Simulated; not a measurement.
# CH4, a composed functional: a self-consistent calculation at fixed positions

Program: an electronic-structure code (development build), plane waves with its own PAW datasets. The system is an isolated atom, molecule or cluster in a periodic box.

## Input

Lengths are in Å, energies in eV and positions fractional. Keys for the starting density, mixing and convergence are left out.

```yaml
crystal:
  lattice:
    - [9.629126, 0.0, 0.0]
    - [0.0, 9.446193, 0.0]
    - [0.0, 0.0, 9.711574]
  atoms:
    - { symbol: C, position: [0.533980859, 0.507982101, 0.496269089] }
    - { symbol: H, position: [0.543892484, 0.569768662, 0.581525245] }
    - { symbol: H, position: [0.422057855, 0.509561964, 0.467062385] }
    - { symbol: H, position: [0.571385124, 0.430231338, 0.502772641] }
    - { symbol: H, position: [0.577942145, 0.559463134, 0.418474755] }
kpoints:
  mp_grid: { grid: [1, 1, 1], shift: [0.0, 0.0, 0.0] }
magnetization:
  spin_polarized: false
scf:
  occupations: { method: fermi_dirac, width: 0.07 }
  lower_state_search: "off"
hamiltonian:
  pseudopotentials: { kind: paw }
  xc: { exchange: { rpw86: 0.32, rpbe: 0.68 }, correlation: pbe }
basis:
  ecutwfc: 420
```

## Result

- Free energy: -315.9364 eV per cell, -63.1873 eV per atom (its zero depends on the PAW datasets)
- Energy extrapolated to zero smearing: -315.9364 eV per cell
- Valence electrons: 8
- k-points at the start of the run: 1
- Spin: not polarised

Electrons near each atom are the smooth valence density's integral over a sphere (radii in Å: C 1.06, H 0.66). The spheres may overlap, only waves up to 11 Å⁻¹ are summed, and the values aren't ionic charges.

| Atom | Electrons |
|---|---|
| C 1 | 5.08 |
| H 2 | 0.97 |
| H 3 | 0.84 |
| H 4 | 1.31 |
| H 5 | 1.01 |

Long-wave Fourier components of the smooth valence density, as its integral over the cell times exp(-iG·r), in electrons:

| h k l | d, Å | Re | Im |
|---|---|---|---|
| 0 0 1 | 9.712 | -7.39 | -0.26 |
| 1 0 0 | 9.629 | -7.21 | 1.47 |
| 0 1 0 | 9.446 | -7.38 | 0.59 |
| 1 0 1 | 6.838 | 6.69 | -1.14 |
| 1 0 -1 | 6.838 | 6.66 | -1.54 |
| 0 1 1 | 6.771 | 6.83 | -0.22 |
| 0 1 -1 | 6.771 | 6.84 | -0.74 |
| 1 1 0 | 6.743 | 6.55 | -1.86 |
| 1 -1 0 | 6.743 | 6.78 | -0.79 |
| 1 1 1 | 5.539 | -6.09 | 1.46 |
| 1 1 -1 | 5.539 | -6.09 | 1.82 |
| 1 -1 1 | 5.539 | -6.29 | 0.55 |
| 1 -1 -1 | 5.539 | -6.24 | 0.99 |
| 0 0 2 | 4.856 | 5.85 | 0.45 |

This state isn't known to be the ground state.
